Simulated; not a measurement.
# Pd3Np, PBE +U: a self-consistent calculation at fixed positions

Program: an electronic-structure code (development build), plane waves with its own PAW datasets. The cell matches entry 1522579 of the Crystallography Open Database, at 1.028 times its volume per atom.

## Input

Lengths are in Å, energies in eV and positions fractional. Keys for the starting density, mixing and convergence are left out.

```yaml
crystal:
  lattice:
    - [4.13296364, 0.0, 0.0]
    - [0.0, 4.13296364, 0.0]
    - [0.0, 0.0, 4.13296364]
  atoms:
    - { symbol: Pd, position: [0.0, 0.5, 0.5], spin: 1.0 }
    - { symbol: Pd, position: [0.5, 0.0, 0.5], spin: 1.0 }
    - { symbol: Pd, position: [0.5, 0.5, 0.0], spin: 1.0 }
    - { symbol: Np, position: [0.0, 0.0, 0.0], spin: 3.0 }
kpoints:
  mp_grid: { grid: [4, 4, 4], shift: [0.0, 0.0, 0.0] }
magnetization:
  spin_polarized: true
scf:
  occupations: { method: fermi_dirac }
hamiltonian:
  pseudopotentials: { kind: paw }
  xc: pbe
  hubbard:
    projectors: all-electron-ortho-atomic
    sites: [{ species: Np, l: f, u_eff: 6.8 }]
basis:
  ecutwfc: 420
```

## Result

- Free energy: -35483.7357 eV per cell, -8870.9339 eV per atom (its zero depends on the PAW datasets)
- Energy extrapolated to zero smearing: -35483.7202 eV per cell
- Valence electrons: 69
- k-points at the start of the run: 36 (the crystal's symmetry wasn't imposed)
- Spin: collinear
- Total spin moment of the cell: about 4.1 μB

Electrons near each atom are the smooth valence density's integral over a sphere (radii in Å: Pd 1.40, Np 1.40). The spheres may overlap, only waves up to 11 Å⁻¹ are summed, and the values aren't ionic charges. The spin moments are the program's own, from other spheres that don't overlap.

| Atom | Electrons | Spin moment, μB |
|---|---|---|
| Pd 1 | 17.38 | 0.00 |
| Pd 2 | 17.38 | 0.00 |
| Pd 3 | 17.38 | 0.00 |
| Np 4 | 12.25 | 3.75 |

Eigenvalues of the Hubbard occupation matrices (spin up; spin down):

- Np 4 5f: 0.02 0.02 0.02 0.99 0.99 0.99 0.99; 0.01 0.01 0.01 0.01 0.01 0.01 0.01

Long-wave Fourier components of the smooth valence density, as the integral over the cell of the density times exp(-iG·r), in electrons:

| h k l | d, Å | Re | Im |
|---|---|---|---|
| 0 0 1 | 4.133 | -4.82 | 0.00 |
| 0 1 0 | 4.133 | -4.82 | 0.00 |
| 1 0 0 | 4.133 | -4.82 | 0.00 |
| 0 1 1 | 2.922 | -5.05 | 0.00 |
| 0 1 -1 | 2.922 | -5.06 | 0.00 |
| 1 0 1 | 2.922 | -5.05 | 0.00 |
| 1 0 -1 | 2.922 | -5.06 | 0.00 |
| 1 1 0 | 2.922 | -5.05 | 0.00 |
| 1 -1 0 | 2.922 | -5.06 | 0.00 |
| 1 1 1 | 2.386 | 32.5 | 0.00 |
| 1 1 -1 | 2.386 | 32.5 | 0.00 |
| 1 -1 1 | 2.386 | 32.5 | 0.00 |
| 1 -1 -1 | 2.386 | 32.5 | 0.00 |
| 0 0 2 | 2.067 | 26.5 | 0.00 |

This state isn't known to be the ground state. An open f shell has many self-consistent states, and a run often ends in a higher one.
